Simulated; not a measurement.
# W, a composed functional: a self-consistent calculation at fixed positions

Program: an electronic-structure code (development build), plane waves with its own PAW datasets. The cell matches entry 9006515 of the Crystallography Open Database, at 1.012 times its volume per atom.

## Input

Lengths are in Å, energies in eV and positions fractional. Keys for the starting density, mixing and convergence are left out.

```yaml
crystal:
  lattice:
    - [-1.61322625, 1.61322625, 1.61322625]
    - [1.61322625, -1.61322625, 1.61322625]
    - [1.61322625, 1.61322625, -1.61322625]
  atoms:
    - { symbol: W, position: [0.0, 0.0, 0.0], spin: 1.0 }
kpoints:
  mp_grid: { grid: [5, 5, 5], shift: [0, 0, 0] }
magnetization:
  spin_polarized: true
scf:
  occupations: { method: fermi_dirac }
hamiltonian:
  pseudopotentials: { kind: paw }
  xc:
    exchange: hjs_pbesol
    correlation: pbesol
    exx: { coeff: 0.262, omega: 0.266 }
basis:
  ecutwfc: 420
```

## Result

The hybrid ran on the mesh above. Its free energy and density were then corrected to a 8×8×8 mesh, by adding the change that a PBEsol run showed between the two meshes.

- Free energy: -10292.1450 eV per cell, -10292.1450 eV per atom (its zero depends on the PAW datasets)
- Valence electrons: 14
- k-points at the start of the run: 10
- Spin: collinear, with every site's spin moment under 0.01 μB

Electrons near each atom are the smooth valence density's integral over a sphere (radii in Å: W 1.40). The spheres may overlap, only waves up to 11 Å⁻¹ are summed, and the values aren't ionic charges.

| Atom | Electrons |
|---|---|
| W 1 | 12.49 |

Long-wave Fourier components of the smooth valence density, as its integral over the cell times exp(-iG·r), in electrons:

| h k l | d, Å | Re | Im |
|---|---|---|---|
| 1 0 0 | 2.281 | 4.89 | 0.00 |
| 0 0 1 | 2.281 | 4.89 | 0.00 |
| 0 1 0 | 2.281 | 4.89 | 0.00 |
| 0 1 -1 | 2.281 | 4.89 | 0.00 |
| 1 0 -1 | 2.281 | 4.89 | 0.00 |
| 1 -1 0 | 2.281 | 4.89 | 0.00 |
| 1 1 -1 | 1.613 | 2.24 | 0.00 |
| 1 -1 1 | 1.613 | 2.24 | 0.00 |
| 1 -1 -1 | 1.613 | 2.24 | 0.00 |
| 0 1 -2 | 1.317 | 1.11 | 0.00 |
| 1 0 1 | 1.317 | 1.11 | 0.00 |
| 1 1 0 | 1.317 | 1.11 | 0.00 |
| 1 1 -2 | 1.317 | 1.11 | 0.00 |
| 2 0 -1 | 1.317 | 1.11 | 0.00 |

This state isn't known to be the ground state.
